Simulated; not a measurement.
# Pb2Mn2Rh4, PBE: a self-consistent calculation at fixed positions

Program: an electronic-structure code (development build), plane waves with its own PAW datasets. The cell is strained, with displaced atoms. It was generated, and needn't be a real material.

## Input

Lengths are in Å, energies in eV and positions fractional. Keys for the starting density, mixing and convergence are left out.

```yaml
crystal:
  lattice:
    - [-3.208405, 6.183175, 3.132407]
    - [3.181955, -0.005235, 3.116427]
    - [3.237267, 3.136292, -0.060548]
  atoms:
    - { symbol: Pb, position: [0.25219, 0.769113, 0.448731] }
    - { symbol: Pb, position: [0.749871, 0.223966, 0.427644] }
    - { symbol: Mn, position: [0.986723, 0.052495, 0.943411] }
    - { symbol: Mn, position: [0.515191, 0.533821, 0.006345] }
    - { symbol: Rh, position: [0.159567, 0.407348, 0.227039] }
    - { symbol: Rh, position: [0.692536, 0.88932, 0.18812] }
    - { symbol: Rh, position: [0.393591, 0.14422, 0.715798] }
    - { symbol: Rh, position: [0.900239, 0.677009, 0.750802] }
kpoints:
  mp_grid: { grid: [3, 5, 5], shift: [0.5, 0.0, 0.0] }
magnetization:
  spin_polarized: false
scf:
  occupations: { method: fermi_dirac }
  lower_state_search: "off"
hamiltonian:
  pseudopotentials: { kind: paw }
  xc: pbe
basis:
  ecutwfc: 420
```

## Result

- Free energy: -57216.6718 eV per cell, -7152.0840 eV per atom (its zero depends on the PAW datasets)
- Energy extrapolated to zero smearing: -57216.3797 eV per cell
- Valence electrons: 126
- k-points at the start of the run: 38
- Spin: not polarised

Electrons near each atom are the smooth valence density's integral over a sphere (radii in Å: Pb 1.40, Mn 1.40, Rh 1.40). The spheres may overlap, only waves up to 11 Å⁻¹ are summed, and the values aren't ionic charges.

| Atom | Electrons |
|---|---|
| Pb 1 | 12.37 |
| Pb 2 | 12.57 |
| Mn 3 | 14.87 |
| Mn 4 | 14.43 |
| Rh 5 | 16.37 |
| Rh 6 | 16.70 |
| Rh 7 | 16.30 |
| Rh 8 | 16.52 |

Long-wave Fourier components of the smooth valence density, as its integral over the cell times exp(-iG·r), in electrons:

| h k l | d, Å | Re | Im |
|---|---|---|---|
| 1 0 0 | 7.274 | 3.11 | 3.41 |
| 0 1 1 | 3.844 | -3.70 | 9.57 |
| 1 0 1 | 3.809 | 2.32 | 9.72 |
| 0 1 0 | 3.793 | 3.56 | 1.25 |
| 0 0 1 | 3.711 | 9.75 | -2.46 |
| 2 0 0 | 3.637 | -2.87 | 4.37 |
| 1 -1 0 | 3.627 | 10.7 | 5.93 |
| 1 1 1 | 3.618 | 5.18 | -8.59 |
| 1 -1 -1 | 3.216 | -6.07 | 5.72 |
| 1 1 0 | 3.150 | -4.48 | 12.3 |
| 2 0 1 | 3.115 | -8.10 | 20.5 |
| 1 0 -1 | 2.961 | -0.46 | 3.82 |
| 2 -1 0 | 2.883 | -3.64 | 10.8 |
| 2 1 1 | 2.852 | -1.27 | 6.11 |

This state isn't known to be the ground state.
